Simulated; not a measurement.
# GeBaP2O8In, r2SCAN: a self-consistent calculation at fixed positions

Program: an electronic-structure code (development build), plane waves with its own PAW datasets. The cell is a crystal's, with a point defect. It was generated, and needn't be a real material.

## Input

Lengths are in Å, energies in eV and positions fractional. Keys for the starting density, mixing and convergence are left out.

```yaml
crystal:
  lattice:
    - [4.249361, 2.710028, 0.001258]
    - [4.243448, -2.700747, 0.002376]
    - [0.706653, 0.002469, -8.200933]
  atoms:
    - { symbol: Ge, position: [0.000711, 0.001951, 0.00058] }
    - { symbol: Ba, position: [0.000428, 0.998619, 0.498004] }
    - { symbol: P, position: [0.377353, 0.369464, 0.807054] }
    - { symbol: P, position: [0.624787, 0.638328, 0.191874] }
    - { symbol: O, position: [0.231216, 0.231989, 0.956407] }
    - { symbol: O, position: [0.767723, 0.770326, 0.047696] }
    - { symbol: O, position: [0.310755, 0.321736, 0.616463] }
    - { symbol: O, position: [0.682203, 0.686541, 0.379424] }
    - { symbol: O, position: [0.731188, 0.234621, 0.823058] }
    - { symbol: O, position: [0.781646, 0.262895, 0.17553] }
    - { symbol: O, position: [0.269555, 0.772949, 0.176161] }
    - { symbol: O, position: [0.227639, 0.738265, 0.829309] }
    - { symbol: In, position: [0.643904, 0.739988, 0.804138] }
kpoints:
  mp_grid: { grid: [4, 4, 3], shift: [0.0, 0.0, 0.0] }
magnetization:
  spin_polarized: false
scf:
  occupations: { method: fermi_dirac }
  lower_state_search: "off"
hamiltonian:
  pseudopotentials: { kind: paw }
  xc: r2scan
basis:
  ecutwfc: 500
```

## Result

- Free energy: -21949.7957 eV per cell, -1688.4458 eV per atom (its zero depends on the PAW datasets)
- Energy extrapolated to zero smearing: -21949.7600 eV per cell
- Valence electrons: 95
- k-points at the start of the run: 26
- Spin: not polarised

Electrons near each atom are the smooth valence density's integral over a sphere (radii in Å: Ge 1.40, Ba 1.40, P 1.39, O 0.95, In 1.40). The spheres may overlap, only waves up to 11 Å⁻¹ are summed, and the values aren't ionic charges.

| Atom | Electrons |
|---|---|
| Ge 1 | 13.67 |
| Ba 2 | 7.26 |
| P 3 | 7.56 |
| P 4 | 7.70 |
| O 5 | 5.82 |
| O 6 | 5.93 |
| O 7 | 5.69 |
| O 8 | 5.73 |
| O 9 | 5.87 |
| O 10 | 5.77 |
| O 11 | 5.83 |
| O 12 | 5.87 |
| In 13 | 11.70 |

Long-wave Fourier components of the smooth valence density, as its integral over the cell times exp(-iG·r), in electrons:

| h k l | d, Å | Re | Im |
|---|---|---|---|
| 0 0 1 | 8.201 | 24.6 | 10.6 |
| 1 0 0 | 4.563 | 4.57 | 7.71 |
| 0 1 0 | 4.554 | 10.1 | 9.97 |
| 1 1 0 | 4.231 | 11.9 | -6.92 |
| 0 0 2 | 4.101 | 2.38 | 5.59 |
| 1 0 1 | 4.068 | 12.4 | -3.37 |
| 0 1 1 | 4.061 | 12.9 | 1.86 |
| 1 0 -1 | 3.911 | 1.73 | 7.66 |
| 0 1 -1 | 3.906 | 5.05 | 3.85 |
| 1 1 1 | 3.898 | 0.45 | -8.76 |
| 1 1 -1 | 3.636 | 15.2 | 3.67 |
| 1 0 2 | 3.123 | 13.5 | -8.83 |
| 0 1 2 | 3.119 | 8.63 | -6.60 |
| 1 1 2 | 3.079 | 5.08 | 1.27 |

This state isn't known to be the ground state.
